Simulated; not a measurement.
# Si2ZrCu2, PBEsol: a self-consistent calculation at fixed positions

Program: an electronic-structure code (development build), plane waves with its own PAW datasets. The cell is a known structure type with other elements put in, then strained and with its atoms displaced. It was generated, and needn't be a real material.

## Input

Lengths are in Å, energies in eV and positions fractional. Keys for the starting density, mixing and convergence are left out.

```yaml
crystal:
  lattice:
    - [0.023061, 3.905813, -0.068055]
    - [3.772263, 0.023061, 0.021902]
    - [1.870321, 2.04939, -4.697581]
  atoms:
    - { symbol: Si, position: [0.382945, 0.362819, 0.244933] }
    - { symbol: Si, position: [0.561289, 0.600893, 0.813921] }
    - { symbol: Zr, position: [0.994793, 0.005024, 0.003401] }
    - { symbol: Cu, position: [0.757595, 0.219237, 0.447957] }
    - { symbol: Cu, position: [0.302633, 0.744382, 0.509509] }
kpoints:
  mp_grid: { grid: [5, 5, 4], shift: [0.0, 0.5, 0.5] }
magnetization:
  spin_polarized: false
scf:
  occupations: { method: fermi_dirac }
  lower_state_search: "off"
hamiltonian:
  pseudopotentials: { kind: paw }
  xc: pbesol
basis:
  ecutwfc: 420
```

## Result

- Free energy: -18550.2579 eV per cell, -3710.0516 eV per atom (its zero depends on the PAW datasets)
- Energy extrapolated to zero smearing: -18550.2366 eV per cell
- Valence electrons: 58
- k-points at the start of the run: 50
- Spin: not polarised

Electrons near each atom are the smooth valence density's integral over a sphere (radii in Å: Si 1.40, Zr 1.40, Cu 1.40). The spheres may overlap, only waves up to 11 Å⁻¹ are summed, and the values aren't ionic charges.

| Atom | Electrons |
|---|---|
| Si 1 | 4.39 |
| Si 2 | 4.02 |
| Zr 3 | 10.11 |
| Cu 4 | 19.26 |
| Cu 5 | 19.23 |

Long-wave Fourier components of the smooth valence density, as its integral over the cell times exp(-iG·r), in electrons:

| h k l | d, Å | Re | Im |
|---|---|---|---|
| 0 0 1 | 4.672 | -23.0 | -4.81 |
| 1 0 1 | 3.649 | 15.2 | -0.47 |
| 1 0 0 | 3.557 | -0.04 | 0.56 |
| 0 1 0 | 3.512 | 7.06 | -0.23 |
| 0 1 1 | 3.483 | -3.80 | -2.24 |
| 1 1 1 | 2.729 | -18.5 | -1.43 |
| 1 -1 0 | 2.696 | -19.6 | 8.71 |
| 1 0 2 | 2.478 | -8.17 | -1.19 |
| 0 1 -1 | 2.416 | 7.73 | 0.02 |
| 1 0 -1 | 2.393 | 3.16 | 0.73 |
| 0 1 2 | 2.388 | 15.2 | 3.94 |
| 1 1 2 | 2.374 | 25.0 | 3.81 |
| 1 -1 1 | 2.369 | 28.7 | -4.02 |
| 1 1 0 | 2.340 | 29.1 | -1.77 |

This state isn't known to be the ground state.
